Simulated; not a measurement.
# TlC, a composed functional +U: a self-consistent calculation at fixed positions

Program: an electronic-structure code (development build), plane waves with its own PAW datasets. The cell matches entry 4031661 of the Crystallography Open Database, at 1.020 times its volume per atom.

## Input

Lengths are in Å, energies in eV and positions fractional. Keys for the starting density, mixing and convergence are left out.

```yaml
crystal:
  lattice:
    - [4.021115, 0.0, 0.0]
    - [0.0, 4.021115, 0.0]
    - [0.0, 0.0, 4.021115]
  atoms:
    - { symbol: Tl, position: [0.0, 0.0, 0.0] }
    - { symbol: C, position: [0.5, 0.5, 0.5] }
kpoints:
  mp_grid: { grid: [5, 5, 5], shift: [0.5, 0.5, 0.5] }
magnetization:
  spin_polarized: false
scf:
  occupations: { method: fermi_dirac, width: 0.0377 }
  lower_state_search: "off"
hamiltonian:
  pseudopotentials: { kind: paw }
  xc:
    exchange: { pbe: { weight: 1.0, kappa: 0.715, mu: 0.2324 } }
    correlation: pbe
  hubbard:
    projectors: all-electron-ortho-atomic
    sites: [{ species: C, l: p, u_eff: 7.51 }]
basis:
  ecutwfc: 420
```

## Result

- Free energy: -11700.7739 eV per cell, -5850.3870 eV per atom (its zero depends on the PAW datasets)
- Energy extrapolated to zero smearing: -11700.7662 eV per cell
- Valence electrons: 17
- k-points at the start of the run: 10
- Spin: not polarised

Electrons near each atom are the smooth valence density's integral over a sphere (radii in Å: Tl 1.40, C 1.06). The spheres may overlap, only waves up to 11 Å⁻¹ are summed, and the values aren't ionic charges.

| Atom | Electrons |
|---|---|
| Tl 1 | 11.10 |
| C 2 | 2.87 |

Eigenvalues of the Hubbard occupation matrices (for one spin):

- C 2 2p: 0.37 0.37 0.37

Long-wave Fourier components of the smooth valence density, as its integral over the cell times exp(-iG·r), in electrons:

| h k l | d, Å | Re | Im |
|---|---|---|---|
| 0 0 1 | 4.021 | 6.05 | 0.00 |
| 0 1 0 | 4.021 | 6.05 | 0.00 |
| 1 0 0 | 4.021 | 6.05 | 0.00 |
| 0 1 1 | 2.843 | 8.44 | 0.00 |
| 0 1 -1 | 2.843 | 8.44 | 0.00 |
| 1 0 1 | 2.843 | 8.44 | 0.00 |
| 1 0 -1 | 2.843 | 8.44 | 0.00 |
| 1 1 0 | 2.843 | 8.44 | 0.00 |
| 1 -1 0 | 2.843 | 8.44 | 0.00 |
| 1 1 1 | 2.322 | 3.61 | 0.00 |
| 1 1 -1 | 2.322 | 3.61 | 0.00 |
| 1 -1 1 | 2.322 | 3.61 | 0.00 |
| 1 -1 -1 | 2.322 | 3.61 | 0.00 |
| 0 0 2 | 2.011 | 4.91 | 0.00 |

A later search on this cell and these settings reached a state 821 meV per atom lower, so the state above isn't the ground state.
